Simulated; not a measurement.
# TaLu3N, PBE: a self-consistent calculation at fixed positions

Program: an electronic-structure code (development build), plane waves with its own PAW datasets. The cell is a known structure type with other elements put in, at an estimated volume. It was generated, and needn't be a real material.

## Input

Lengths are in Å, energies in eV and positions fractional. Keys for the starting density, mixing and convergence are left out.

```yaml
crystal:
  lattice:
    - [4.540989, 0.0, 0.0]
    - [0.0, 4.540989, 0.0]
    - [0.0, 0.0, 4.540989]
  atoms:
    - { symbol: Ta, position: [0.0, 0.0, 0.0] }
    - { symbol: Lu, position: [0.5, 0.5, 0.0] }
    - { symbol: Lu, position: [0.0, 0.5, 0.5] }
    - { symbol: Lu, position: [0.5, 0.0, 0.5] }
    - { symbol: "N", position: [0.5, 0.5, 0.5] }
kpoints:
  mp_grid: { grid: [4, 4, 4], shift: [0.0, 0.0, 0.0] }
magnetization:
  spin_polarized: false
scf:
  occupations: { method: fermi_dirac }
  lower_state_search: "off"
hamiltonian:
  pseudopotentials: { kind: paw }
  xc: pbe
basis:
  ecutwfc: 420
```

## Result

- Free energy: -54515.1214 eV per cell, -10903.0243 eV per atom (its zero depends on the PAW datasets)
- Energy extrapolated to zero smearing: -54515.0221 eV per cell
- Valence electrons: 93
- k-points at the start of the run: 10
- Spin: not polarised

Electrons near each atom are the smooth valence density's integral over a sphere (radii in Å: Ta 1.40, Lu 1.40, N 1.02). The spheres may overlap, only waves up to 11 Å⁻¹ are summed, and the values aren't ionic charges.

| Atom | Electrons |
|---|---|
| Ta 1 | 11.10 |
| Lu 2 | 23.20 |
| Lu 3 | 23.20 |
| Lu 4 | 23.20 |
| N 5 | 5.05 |

Long-wave Fourier components of the smooth valence density, as its integral over the cell times exp(-iG·r), in electrons:

| h k l | d, Å | Re | Im |
|---|---|---|---|
| 0 0 1 | 4.541 | -15.6 | 0.00 |
| 0 1 0 | 4.541 | -15.6 | 0.00 |
| 1 0 0 | 4.541 | -15.6 | 0.00 |
| 0 1 1 | 3.211 | -7.17 | 0.00 |
| 0 1 -1 | 3.211 | -7.17 | 0.00 |
| 1 0 1 | 3.211 | -7.17 | 0.00 |
| 1 0 -1 | 3.211 | -7.17 | 0.00 |
| 1 1 0 | 3.211 | -7.17 | 0.00 |
| 1 -1 0 | 3.211 | -7.17 | 0.00 |
| 1 1 1 | 2.622 | 49.7 | 0.00 |
| 1 1 -1 | 2.622 | 49.7 | 0.00 |
| 1 -1 1 | 2.622 | 49.7 | 0.00 |
| 1 -1 -1 | 2.622 | 49.7 | 0.00 |
| 0 0 2 | 2.271 | 49.4 | 0.00 |

This state isn't known to be the ground state.
